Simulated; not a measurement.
# Au2Nd2Sb2, PBE: a self-consistent calculation at fixed positions

Program: an electronic-structure code (development build), plane waves with its own PAW datasets. The cell is a known structure type with other elements put in, then strained and with its atoms displaced. It was generated, and needn't be a real material.

## Input

Lengths are in Å, energies in eV and positions fractional. Keys for the starting density, mixing and convergence are left out.

```yaml
crystal:
  lattice:
    - [4.774102, -0.014011, -0.007639]
    - [-2.399185, 4.098373, 0.016468]
    - [-0.012731, 0.024342, 7.79544]
  atoms:
    - { symbol: Au, position: [0.389996, 0.649266, 0.043359] }
    - { symbol: Au, position: [0.577801, 0.347514, 0.545431] }
    - { symbol: Nd, position: [0.00243, 0.997123, 0.271585] }
    - { symbol: Nd, position: [0.031196, 0.001459, 0.737301] }
    - { symbol: Sb, position: [0.272744, 0.669265, 0.454231] }
    - { symbol: Sb, position: [0.702949, 0.391592, 0.952145] }
kpoints:
  mp_grid: { grid: [5, 5, 3], shift: [0.5, 0.5, 0.0] }
magnetization:
  spin_polarized: true
scf:
  occupations: { method: gaussian, width: 0.0724 }
hamiltonian:
  pseudopotentials: { kind: paw }
  xc: pbe
basis:
  ecutwfc: 420
```

## Result

- Free energy: -53933.0853 eV per cell, -8988.8476 eV per atom (its zero depends on the PAW datasets)
- Energy extrapolated to zero smearing: -53933.0786 eV per cell
- Valence electrons: 96
- k-points at the start of the run: 38
- Spin: collinear
- Total spin moment of the cell: about 7.8 μB

Electrons near each atom are the smooth valence density's integral over a sphere (radii in Å: Au 1.40, Nd 1.40, Sb 1.40). The spheres may overlap, only waves up to 11 Å⁻¹ are summed, and the values aren't ionic charges. The spin moments are the program's own, from other spheres that don't overlap.

| Atom | Electrons | Spin moment, μB |
|---|---|---|
| Au 1 | 17.93 | 0.02 |
| Au 2 | 17.98 | 0.04 |
| Nd 3 | 11.65 | 3.48 |
| Nd 4 | 11.68 | 3.42 |
| Sb 5 | 13.29 | 0.01 |
| Sb 6 | 13.27 | 0.00 |

Long-wave Fourier components of the smooth valence density, as its integral over the cell times exp(-iG·r), in electrons:

| h k l | d, Å | Re | Im |
|---|---|---|---|
| 0 0 1 | 7.795 | -2.61 | 0.47 |
| 1 -1 0 | 4.134 | 5.95 | -5.52 |
| 1 0 0 | 4.113 | -10.9 | -4.75 |
| 0 1 0 | 4.091 | -12.8 | 2.63 |
| 0 0 2 | 3.898 | 24.9 | -2.10 |
| 1 -1 -1 | 3.661 | -13.3 | 9.35 |
| 1 -1 1 | 3.643 | 13.3 | 12.9 |
| 1 0 1 | 3.638 | -10.3 | 3.76 |
| 1 0 -1 | 3.637 | 6.65 | 6.05 |
| 0 1 1 | 3.632 | 5.88 | 5.43 |
| 0 1 -1 | 3.613 | -15.5 | 7.30 |
| 1 -1 -2 | 2.844 | -20.9 | 4.64 |
| 0 1 2 | 2.831 | -33.1 | 3.33 |
| 1 0 2 | 2.830 | -31.4 | 7.63 |

This state isn't known to be the ground state. An open f shell has many self-consistent states, and a run often ends in a higher one.
